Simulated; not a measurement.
# Se8Sc4Mn2, r2SCAN: a self-consistent calculation at fixed positions

Program: an electronic-structure code (development build), plane waves with its own PAW datasets. The cell is a known structure type with other elements put in, then strained and with its atoms displaced. It was generated, and needn't be a real material.

## Input

Lengths are in Å, energies in eV and positions fractional. Keys for the starting density, mixing and convergence are left out.

```yaml
crystal:
  lattice:
    - [0.107569, 5.591994, 5.723645]
    - [5.59544, 0.102315, 5.7289]
    - [5.738331, 5.740139, -0.040577]
  atoms:
    - { symbol: Se, position: [0.258019, 0.25584, 0.261255] }
    - { symbol: Se, position: [0.292355, 0.758359, 0.749081] }
    - { symbol: Se, position: [0.301888, 0.217337, 0.713962] }
    - { symbol: Se, position: [0.714195, 0.250078, 0.774941] }
    - { symbol: Se, position: [0.721388, 0.307394, 0.227482] }
    - { symbol: Se, position: [0.757734, 0.727597, 0.789912] }
    - { symbol: Se, position: [0.253879, 0.69591, 0.246177] }
    - { symbol: Se, position: [0.766197, 0.696367, 0.298884] }
    - { symbol: Sc, position: [0.495458, 0.472563, 0.508164] }
    - { symbol: Sc, position: [0.990589, 0.489598, 0.521707] }
    - { symbol: Sc, position: [0.467163, 0.484163, 0.995429] }
    - { symbol: Sc, position: [0.475533, 0.994746, 0.524017] }
    - { symbol: Mn, position: [0.117348, 0.135919, 0.088887] }
    - { symbol: Mn, position: [0.835948, 0.909543, 0.881161] }
kpoints:
  mp_grid: { grid: [3, 3, 3], shift: [0.5, 0.0, 0.0] }
magnetization:
  spin_polarized: false
scf:
  occupations: { method: fermi_dirac }
  lower_state_search: "off"
hamiltonian:
  pseudopotentials: { kind: paw }
  xc: r2scan
basis:
  ecutwfc: 500
```

## Result

- Free energy: -60206.9981 eV per cell, -4300.4999 eV per atom (its zero depends on the PAW datasets)
- Energy extrapolated to zero smearing: -60206.8330 eV per cell
- Valence electrons: 202
- k-points at the start of the run: 14
- Spin: not polarised

Electrons near each atom are the smooth valence density's integral over a sphere (radii in Å: Se 1.40, Sc 1.40, Mn 1.40). The spheres may overlap, only waves up to 11 Å⁻¹ are summed, and the values aren't ionic charges.

| Atom | Electrons |
|---|---|
| Se 1 | 15.13 |
| Se 2 | 15.24 |
| Se 3 | 15.33 |
| Se 4 | 15.34 |
| Se 5 | 15.09 |
| Se 6 | 15.05 |
| Se 7 | 15.09 |
| Se 8 | 15.10 |
| Sc 9 | 9.42 |
| Sc 10 | 9.39 |
| Sc 11 | 9.68 |
| Sc 12 | 9.62 |
| Mn 13 | 13.88 |
| Mn 14 | 14.26 |

Long-wave Fourier components of the smooth valence density, as its integral over the cell times exp(-iG·r), in electrons:

| h k l | d, Å | Re | Im |
|---|---|---|---|
| 0 0 1 | 6.661 | 2.43 | 5.17 |
| 1 1 1 | 6.599 | 11.8 | 0.36 |
| 0 1 0 | 6.436 | -11.8 | -6.20 |
| 1 0 0 | 6.429 | -14.6 | 0.09 |
| 1 1 0 | 5.746 | -2.42 | 0.65 |
| 1 0 1 | 5.611 | -0.61 | -2.67 |
| 0 1 1 | 5.609 | 3.42 | 16.2 |
| 1 1 2 | 4.058 | -24.5 | -8.35 |
| 0 1 -1 | 4.030 | 23.6 | -19.3 |
| 1 0 -1 | 4.026 | 24.3 | 15.3 |
| 1 2 1 | 4.002 | -23.2 | 8.85 |
| 2 1 1 | 3.999 | -23.1 | -22.7 |
| 1 -1 0 | 3.881 | 22.1 | -11.0 |
| 1 1 -1 | 3.478 | 33.5 | 3.81 |

This state isn't known to be the ground state.
